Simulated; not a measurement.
# P4W2, r2SCAN: a self-consistent calculation at fixed positions

Program: an electronic-structure code (development build), plane waves with its own PAW datasets. The cell matches entry 1537273 of the Crystallography Open Database, at 0.985 times its volume per atom.

## Input

Lengths are in Å, energies in eV and positions fractional. Keys for the starting density, mixing and convergence are left out.

```yaml
crystal:
  lattice:
    - [1.57441216, 5.5516074, 0.0]
    - [1.57441216, -5.5516074, 0.0]
    - [0.0, 0.0, -4.9479393]
  atoms:
    - { symbol: P, position: [0.4299, 0.5701, 0.8833] }
    - { symbol: P, position: [0.5701, 0.4299, 0.3833] }
    - { symbol: P, position: [0.298, 0.702, 0.1997] }
    - { symbol: P, position: [0.702, 0.298, 0.6997] }
    - { symbol: W, position: [0.09314, 0.90686, 0.0] }
    - { symbol: W, position: [0.90686, 0.09314, 0.5] }
kpoints:
  mp_grid: { grid: [6, 6, 4], shift: [0.0, 0.0, 0.0] }
magnetization:
  spin_polarized: false
scf:
  occupations: { method: cold, width: 0.1796 }
  lower_state_search: "off"
hamiltonian:
  pseudopotentials: { kind: paw }
  xc: r2scan
basis:
  ecutwfc: 500
```

## Result

- Free energy: -23833.6413 eV per cell, -3972.2735 eV per atom (its zero depends on the PAW datasets)
- Energy extrapolated to zero smearing: -23833.6408 eV per cell
- Valence electrons: 48
- k-points at the start of the run: 39
- Spin: not polarised

Electrons near each atom are the smooth valence density's integral over a sphere (radii in Å: P 1.39, W 1.40). The spheres may overlap, only waves up to 11 Å⁻¹ are summed, and the values aren't ionic charges.

| Atom | Electrons |
|---|---|
| P 1 | 5.23 |
| P 2 | 5.23 |
| P 3 | 5.02 |
| P 4 | 5.02 |
| W 5 | 12.82 |
| W 6 | 12.82 |

Long-wave Fourier components of the smooth valence density, as its integral over the cell times exp(-iG·r), in electrons:

| h k l | d, Å | Re | Im |
|---|---|---|---|
| 1 -1 0 | 5.552 | 7.50 | 0.00 |
| 1 -1 1 | 3.694 | 0.15 | -12.8 |
| 1 -1 -1 | 3.694 | -0.15 | -12.8 |
| 0 1 0 | 3.029 | 8.20 | 0.00 |
| 1 0 0 | 3.029 | 8.20 | 0.00 |
| 2 -2 0 | 2.776 | -8.87 | 0.00 |
| 0 1 1 | 2.584 | 1.47 | 8.28 |
| 0 1 -1 | 2.584 | -1.47 | 8.28 |
| 1 0 1 | 2.584 | -1.47 | -8.28 |
| 1 0 -1 | 2.584 | 1.47 | -8.28 |
| 0 0 2 | 2.474 | 9.87 | 0.80 |
| 2 -2 1 | 2.421 | -3.03 | -6.94 |
| 2 -2 -1 | 2.421 | 3.03 | -6.94 |
| 1 -2 0 | 2.398 | -1.01 | 0.00 |

This state isn't known to be the ground state.
